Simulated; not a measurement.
# NGe3In, r2SCAN: a self-consistent calculation at fixed positions

Program: an electronic-structure code (development build), plane waves with its own PAW datasets. The cell is a known structure type with other elements put in, then strained and with its atoms displaced. It was generated, and needn't be a real material.

## Input

Lengths are in Å, energies in eV and positions fractional. Keys for the starting density, mixing and convergence are left out.

```yaml
crystal:
  lattice:
    - [4.328884, -0.003941, -0.020167]
    - [-0.003941, 4.46525, -0.007289]
    - [-0.020167, -0.007289, 4.371551]
  atoms:
    - { symbol: "N", position: [0.485746, 0.488387, 0.516092] }
    - { symbol: Ge, position: [0.530297, 0.452245, 0.989773] }
    - { symbol: Ge, position: [0.98165, 0.529308, 0.498103] }
    - { symbol: Ge, position: [0.485153, 0.013389, 0.489506] }
    - { symbol: In, position: [0.011071, 0.011063, 0.976728] }
kpoints:
  mp_grid: { grid: [4, 4, 4], shift: [0.0, 0.0, 0.0] }
magnetization:
  spin_polarized: false
scf:
  occupations: { method: tetrahedron }
  lower_state_search: "off"
hamiltonian:
  pseudopotentials: { kind: paw }
  xc: r2scan
basis:
  ecutwfc: 500
```

## Result

- Free energy: -18901.5908 eV per cell, -3780.3182 eV per atom (its zero depends on the PAW datasets)
- Valence electrons: 60
- k-points at the start of the run: 36
- Spin: not polarised

Electrons near each atom are the smooth valence density's integral over a sphere (radii in Å: N 1.02, Ge 1.40, In 1.40). The spheres may overlap, only waves up to 11 Å⁻¹ are summed, and the values aren't ionic charges.

| Atom | Electrons |
|---|---|
| N 1 | 4.84 |
| Ge 2 | 12.83 |
| Ge 3 | 12.82 |
| Ge 4 | 12.82 |
| In 5 | 11.46 |

Long-wave Fourier components of the smooth valence density, as its integral over the cell times exp(-iG·r), in electrons:

| h k l | d, Å | Re | Im |
|---|---|---|---|
| 0 1 0 | 4.465 | -5.13 | -3.23 |
| 0 0 1 | 4.371 | -5.87 | 1.67 |
| 1 0 0 | 4.329 | -5.63 | 1.36 |
| 0 1 -1 | 3.129 | 1.38 | -3.88 |
| 0 1 1 | 3.119 | 1.89 | -4.54 |
| 1 -1 0 | 3.111 | 0.86 | -9.22 |
| 1 1 0 | 3.105 | 1.26 | 1.14 |
| 1 0 -1 | 3.090 | 1.53 | 0.71 |
| 1 0 1 | 3.062 | 1.39 | 2.11 |
| 1 1 -1 | 2.542 | 29.3 | -3.39 |
| 1 -1 -1 | 2.540 | 27.7 | -2.46 |
| 1 -1 1 | 2.529 | 27.9 | 2.31 |
| 1 1 1 | 2.521 | 29.2 | 1.51 |
| 0 2 0 | 2.233 | 29.7 | -0.13 |

This state isn't known to be the ground state.
